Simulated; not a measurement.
# SbNiEr, PBE +U with spin-orbit coupling: a self-consistent calculation at fixed positions

Program: an electronic-structure code (development build), plane waves with its own PAW datasets. The cell is a crystal's, with a point defect. It was generated, and needn't be a real material.

## Input

Lengths are in Å, energies in eV and positions fractional. Keys for the starting density, mixing and convergence are left out.

```yaml
crystal:
  lattice:
    - [-0.025759, 3.239105, 3.109566]
    - [3.126869, 0.021961, 3.061846]
    - [3.112369, 3.176885, 0.036461]
  atoms:
    - { symbol: Sb, position: [0.514679, 0.551238, 0.473817] }
    - { symbol: Ni, position: [0.240982, 0.273306, 0.251192] }
    - { symbol: Er, position: [0.012197, 0.013632, 0.032394] }
kpoints:
  mp_grid: { grid: [5, 5, 5], shift: [0.0, 0.5, 0.0] }
magnetization:
  noncollinear: true
  spin_orbit: true
scf:
  occupations: { method: fermi_dirac }
hamiltonian:
  pseudopotentials: { kind: paw_fr }
  xc: pbe
  hubbard:
    projectors: all-electron-ortho-atomic
    sites: [{ species: Er, l: f, u_eff: 2.68 }]
basis:
  ecutwfc: 420
```

## Result

- Free energy: -24428.5613 eV per cell, -8142.8538 eV per atom (its zero depends on the PAW datasets)
- Energy extrapolated to zero smearing: -24428.4802 eV per cell
- Valence electrons: 55
- k-points at the start of the run: 63
- Spin: spinor wavefunctions, with every site's spin moment under 0.01 μB

Electrons near each atom are the smooth valence density's integral over a sphere (radii in Å: Sb 1.40, Ni 1.38, Er 1.40). The spheres may overlap, only waves up to 11 Å⁻¹ are summed, and the values aren't ionic charges.

| Atom | Electrons |
|---|---|
| Sb 1 | 13.31 |
| Ni 2 | 17.83 |
| Er 3 | 20.18 |

Eigenvalues of the Hubbard occupation matrices (spin and orbital together):

- Er 3 4f: 0.01 0.01 0.85 0.85 0.97 0.97 0.98 0.98 1.00 1.00 1.00 1.00 1.00 1.00

Long-wave Fourier components of the smooth valence density, as its integral over the cell times exp(-iG·r), in electrons:

| h k l | d, Å | Re | Im |
|---|---|---|---|
| 1 0 0 | 3.667 | 6.84 | -15.1 |
| 1 1 1 | 3.628 | 6.64 | 11.5 |
| 0 1 0 | 3.593 | 4.27 | -12.7 |
| 0 0 1 | 3.572 | 5.66 | -19.7 |
| 1 0 1 | 3.196 | 9.85 | -4.21 |
| 0 1 1 | 3.132 | 9.66 | -3.57 |
| 1 1 0 | 3.067 | 9.09 | -4.79 |
| 1 -1 0 | 2.251 | 29.3 | 3.94 |
| 2 1 1 | 2.243 | 28.1 | -7.63 |
| 1 1 2 | 2.223 | 27.5 | -7.92 |
| 1 0 -1 | 2.195 | 28.8 | 0.51 |
| 1 2 1 | 2.188 | 26.5 | -11.1 |
| 0 1 -1 | 2.184 | 28.0 | -3.24 |
| 2 0 1 | 1.938 | 2.58 | 6.75 |

A later search on this cell and these settings reached a state 527 meV per atom lower, so the state above isn't the ground state. An open f shell has many self-consistent states, and a run often ends in a higher one.
